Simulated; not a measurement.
# AuMn, PBE: a self-consistent calculation at fixed positions

Program: an electronic-structure code (development build), plane waves with its own PAW datasets. The cell is a crystal's, with a point defect. It was generated, and needn't be a real material.

## Input

Lengths are in Å, energies in eV and positions fractional. Keys for the starting density, mixing and convergence are left out.

```yaml
crystal:
  lattice:
    - [2.887474, 0.004438, 0.002789]
    - [0.004438, 2.899674, 0.003271]
    - [0.002789, 0.003271, 2.899029]
  atoms:
    - { symbol: Au, position: [0.520021, 0.491979, 0.501543] }
    - { symbol: Mn, position: [0.018235, 0.011609, 9.9e-05] }
kpoints:
  mp_grid: { grid: [6, 6, 6], shift: [0.5, 0.5, 0.0] }
magnetization:
  spin_polarized: false
scf:
  occupations: { method: fermi_dirac }
  lower_state_search: "off"
hamiltonian:
  pseudopotentials: { kind: paw }
  xc: pbe
basis:
  ecutwfc: 420
```

## Result

- Free energy: -17046.2233 eV per cell, -8523.1116 eV per atom (its zero depends on the PAW datasets)
- Energy extrapolated to zero smearing: -17046.1730 eV per cell
- Valence electrons: 34
- k-points at the start of the run: 108
- Spin: not polarised

Electrons near each atom are the smooth valence density's integral over a sphere (radii in Å: Au 1.40, Mn 1.40). The spheres may overlap, only waves up to 11 Å⁻¹ are summed, and the values aren't ionic charges.

| Atom | Electrons |
|---|---|
| Au 1 | 18.48 |
| Mn 2 | 15.23 |

Long-wave Fourier components of the smooth valence density, as its integral over the cell times exp(-iG·r), in electrons:

| h k l | d, Å | Re | Im |
|---|---|---|---|
| 0 1 0 | 2.900 | -1.13 | -1.32 |
| 0 0 1 | 2.899 | -1.11 | 0.10 |
| 1 0 0 | 2.888 | -1.07 | 0.25 |
| 0 1 1 | 2.053 | 15.0 | -0.27 |
| 1 1 0 | 2.049 | 14.8 | -1.98 |
| 0 1 -1 | 2.048 | 14.9 | -0.12 |
| 1 0 1 | 2.048 | 14.8 | -1.86 |
| 1 0 -1 | 2.044 | 14.8 | -1.71 |
| 1 -1 0 | 2.043 | 14.8 | -1.59 |
| 1 1 1 | 1.676 | 1.05 | -0.72 |
| 1 1 -1 | 1.671 | 1.05 | -0.80 |
| 1 -1 -1 | 1.670 | 1.21 | 0.56 |
| 1 -1 1 | 1.670 | 1.23 | 0.65 |
| 0 2 0 | 1.450 | 8.29 | -0.37 |

This state isn't known to be the ground state.
